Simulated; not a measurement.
# Sr4Zr4O12, PBE: a self-consistent calculation at fixed positions

Program: an electronic-structure code (development build), plane waves with its own PAW datasets. The cell is a slab in vacuum. It was generated, and needn't be a real material.

## Input

Lengths are in Å, energies in eV and positions fractional. Keys for the starting density, mixing and convergence are left out.

```yaml
crystal:
  lattice:
    - [3.999442, 0.0, 0.0]
    - [0.058715, 3.976071, 0.0]
    - [0.0, 0.0, 24.576616]
  atoms:
    - { symbol: Sr, position: [0.495959, 0.543073, 0.117778] }
    - { symbol: Sr, position: [0.508387, 0.59653, 0.278831] }
    - { symbol: Sr, position: [0.523164, 0.656881, 0.433324] }
    - { symbol: Sr, position: [0.543783, 0.699835, 0.591868] }
    - { symbol: Zr, position: [0.989728, 0.011654, 0.041006] }
    - { symbol: Zr, position: [0.014315, 0.074154, 0.196384] }
    - { symbol: Zr, position: [0.026947, 0.123853, 0.354923] }
    - { symbol: Zr, position: [0.00601, 0.182769, 0.512497] }
    - { symbol: O, position: [0.508881, 0.004318, 0.0401] }
    - { symbol: O, position: [0.516423, 0.06286, 0.197604] }
    - { symbol: O, position: [0.524669, 0.13197, 0.356891] }
    - { symbol: O, position: [0.526912, 0.16916, 0.514236] }
    - { symbol: O, position: [0.996898, 0.520474, 0.040602] }
    - { symbol: O, position: [0.017175, 0.569152, 0.196011] }
    - { symbol: O, position: [0.007, 0.619709, 0.354078] }
    - { symbol: O, position: [0.026916, 0.701995, 0.511844] }
    - { symbol: O, position: [0.008643, 0.027659, 0.118985] }
    - { symbol: O, position: [0.005766, 0.108383, 0.277586] }
    - { symbol: O, position: [0.027777, 0.151832, 0.436344] }
    - { symbol: O, position: [0.065009, 0.207089, 0.58862] }
kpoints:
  mp_grid: { grid: [5, 5, 1], shift: [0.0, 0.5, 0.0] }
magnetization:
  spin_polarized: false
scf:
  occupations: { method: fermi_dirac }
  lower_state_search: "off"
hamiltonian:
  pseudopotentials: { kind: paw }
  xc: pbe
basis:
  ecutwfc: 420
```

## Result

- Free energy: -37749.8211 eV per cell, -1887.4911 eV per atom (its zero depends on the PAW datasets)
- Energy extrapolated to zero smearing: -37749.8211 eV per cell
- Valence electrons: 160
- k-points at the start of the run: 13
- Spin: not polarised

Electrons near each atom are the smooth valence density's integral over a sphere (radii in Å: Sr 1.40, Zr 1.40, O 0.95). The spheres may overlap, only waves up to 11 Å⁻¹ are summed, and the values aren't ionic charges.

| Atom | Electrons |
|---|---|
| Sr 1 | 8.07 |
| Sr 2 | 8.06 |
| Sr 3 | 8.06 |
| Sr 4 | 7.99 |
| Zr 5 | 11.00 |
| Zr 6 | 11.26 |
| Zr 7 | 11.30 |
| Zr 8 | 11.61 |
| O 9 | 5.80 |
| O 10 | 5.83 |
| O 11 | 5.84 |
| O 12 | 5.84 |
| O 13 | 5.80 |
| O 14 | 5.84 |
| O 15 | 5.84 |
| O 16 | 5.85 |
| O 17 | 5.89 |
| O 18 | 5.87 |
| O 19 | 5.89 |
| O 20 | 5.71 |

Long-wave Fourier components of the smooth valence density, as its integral over the cell times exp(-iG·r), in electrons:

| h k l | d, Å | Re | Im |
|---|---|---|---|
| 0 0 1 | 24.577 | -26.5 | -69.5 |
| 0 0 2 | 12.288 | 23.2 | -19.6 |
| 0 0 3 | 8.192 | -8.43 | -5.42 |
| 0 0 4 | 6.144 | 4.50 | -22.5 |
| 0 0 5 | 4.915 | 8.12 | 1.88 |
| 0 0 6 | 4.096 | 8.73 | -25.7 |
| 1 0 0 | 3.999 | 26.9 | -1.64 |
| 0 1 0 | 3.976 | 21.3 | -13.2 |
| 1 0 1 | 3.947 | -2.41 | -11.9 |
| 1 0 -1 | 3.947 | -0.57 | 14.7 |
| 0 1 1 | 3.925 | -3.80 | -2.45 |
| 0 1 -1 | 3.925 | 8.56 | 19.1 |
| 1 0 2 | 3.803 | 5.55 | -0.99 |
| 1 0 -2 | 3.803 | 6.12 | 2.53 |

This state isn't known to be the ground state.
